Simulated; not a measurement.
# V2N2, PBE: a self-consistent calculation at fixed positions

Program: an electronic-structure code (development build), plane waves with its own PAW datasets. The cell is a known structure type with other elements put in, at an estimated volume. It was generated, and needn't be a real material.

## Input

Lengths are in Å, energies in eV and positions fractional. Keys for the starting density, mixing and convergence are left out.

```yaml
crystal:
  lattice:
    - [0.0, 4.282652, 4.282652]
    - [2.141326, 0.0, 2.141326]
    - [2.141326, 2.141326, 0.0]
  atoms:
    - { symbol: V, position: [0.0, 0.0, 0.0], spin: 2.0 }
    - { symbol: V, position: [0.5, 0.0, 0.0], spin: 2.0 }
    - { symbol: "N", position: [0.25, 0.5, 0.5] }
    - { symbol: "N", position: [0.75, 0.5, 0.5] }
kpoints:
  mp_grid: { grid: [4, 7, 7], shift: [0.5, 0.5, 0.5] }
magnetization:
  spin_polarized: true
scf:
  occupations: { method: fermi_dirac }
hamiltonian:
  pseudopotentials: { kind: paw }
  xc: pbe
basis:
  ecutwfc: 420
```

## Result

- Free energy: -6596.3662 eV per cell, -1649.0915 eV per atom (its zero depends on the PAW datasets)
- Energy extrapolated to zero smearing: -6596.2966 eV per cell
- Valence electrons: 36
- k-points at the start of the run: 98 (the crystal's symmetry wasn't imposed)
- Spin: collinear
- Total spin moment of the cell: about 0.0 μB

Electrons near each atom are the smooth valence density's integral over a sphere (radii in Å: V 1.40, N 1.02). The spheres may overlap, only waves up to 11 Å⁻¹ are summed, and the values aren't ionic charges. The spin moments are the program's own, from other spheres that don't overlap.

| Atom | Electrons | Spin moment, μB |
|---|---|---|
| V 1 | 12.55 | -0.98 |
| V 2 | 12.55 | 0.98 |
| N 3 | 4.94 | 0.00 |
| N 4 | 4.94 | 0.00 |

Long-wave Fourier components of the smooth valence density, as its integral over the cell times exp(-iG·r), in electrons:

| h k l | d, Å | Re | Im |
|---|---|---|---|
| 0 0 1 | 2.473 | 8.55 | 0.00 |
| 0 1 0 | 2.473 | 8.55 | 0.00 |
| 2 0 0 | 2.473 | 8.58 | 0.00 |
| 2 1 1 | 2.473 | 8.55 | 0.00 |
| 0 1 1 | 2.141 | 16.9 | 0.00 |
| 2 0 1 | 2.141 | 16.9 | 0.00 |
| 2 1 0 | 2.141 | 16.9 | 0.00 |
| 0 1 -1 | 1.514 | 9.69 | 0.00 |
| 2 0 -1 | 1.514 | 9.73 | 0.00 |
| 2 1 2 | 1.514 | 9.69 | 0.00 |
| 2 -1 0 | 1.514 | 9.73 | 0.00 |
| 2 2 1 | 1.514 | 9.69 | 0.00 |
| 4 1 1 | 1.514 | 9.73 | 0.00 |
| 0 1 2 | 1.291 | 4.26 | 0.00 |

This state isn't known to be the ground state.
